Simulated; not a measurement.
# CsCdBr3, PBE: a self-consistent calculation at fixed positions

Program: an electronic-structure code (development build), plane waves with its own PAW datasets. The cell is strained, with displaced atoms. It was generated, and needn't be a real material.

## Input

Lengths are in Å, energies in eV and positions fractional. Keys for the starting density, mixing and convergence are left out.

```yaml
crystal:
  lattice:
    - [5.242255, 0.012201, 0.02113]
    - [0.012201, 5.191692, 0.004727]
    - [0.02113, 0.004727, 5.23877]
  atoms:
    - { symbol: Cs, position: [0.001883, 0.99304, 0.995904] }
    - { symbol: Cd, position: [0.504023, 0.502183, 0.509423] }
    - { symbol: Br, position: [0.002703, 0.494427, 0.496037] }
    - { symbol: Br, position: [0.507934, 0.997446, 0.503262] }
    - { symbol: Br, position: [0.500679, 0.494465, 0.006583] }
kpoints:
  mp_grid: { grid: [4, 4, 4], shift: [0.5, 0.0, 0.0] }
magnetization:
  spin_polarized: false
scf:
  occupations: { method: fermi_dirac }
  lower_state_search: "off"
hamiltonian:
  pseudopotentials: { kind: paw }
  xc: pbe
basis:
  ecutwfc: 420
```

## Result

- Free energy: -22280.2532 eV per cell, -4456.0506 eV per atom (its zero depends on the PAW datasets)
- Energy extrapolated to zero smearing: -22280.2531 eV per cell
- Valence electrons: 50
- k-points at the start of the run: 32
- Spin: not polarised

Electrons near each atom are the smooth valence density's integral over a sphere (radii in Å: Cs 1.40, Cd 1.40, Br 1.40). The spheres may overlap, only waves up to 11 Å⁻¹ are summed, and the values aren't ionic charges.

| Atom | Electrons |
|---|---|
| Cs 1 | 6.70 |
| Cd 2 | 18.82 |
| Br 3 | 6.19 |
| Br 4 | 6.20 |
| Br 5 | 6.19 |

Long-wave Fourier components of the smooth valence density, as its integral over the cell times exp(-iG·r), in electrons:

| h k l | d, Å | Re | Im |
|---|---|---|---|
| 1 0 0 | 5.242 | -16.4 | 0.56 |
| 0 0 1 | 5.239 | -16.4 | 0.93 |
| 0 1 0 | 5.192 | -16.4 | 0.21 |
| 1 0 1 | 3.720 | 15.3 | -1.35 |
| 1 1 0 | 3.697 | 15.3 | -0.27 |
| 0 1 1 | 3.691 | 15.2 | -0.53 |
| 1 0 -1 | 3.691 | 15.3 | 0.26 |
| 0 1 -1 | 3.684 | 15.3 | 0.35 |
| 1 -1 0 | 3.680 | 15.3 | -0.09 |
| 1 1 1 | 3.031 | -1.59 | 1.44 |
| 1 -1 1 | 3.018 | -1.69 | 0.30 |
| 1 1 -1 | 3.011 | -1.74 | -0.10 |
| 1 -1 -1 | 3.005 | -1.77 | -1.23 |
| 2 0 0 | 2.621 | 20.7 | -0.97 |

This state isn't known to be the ground state.
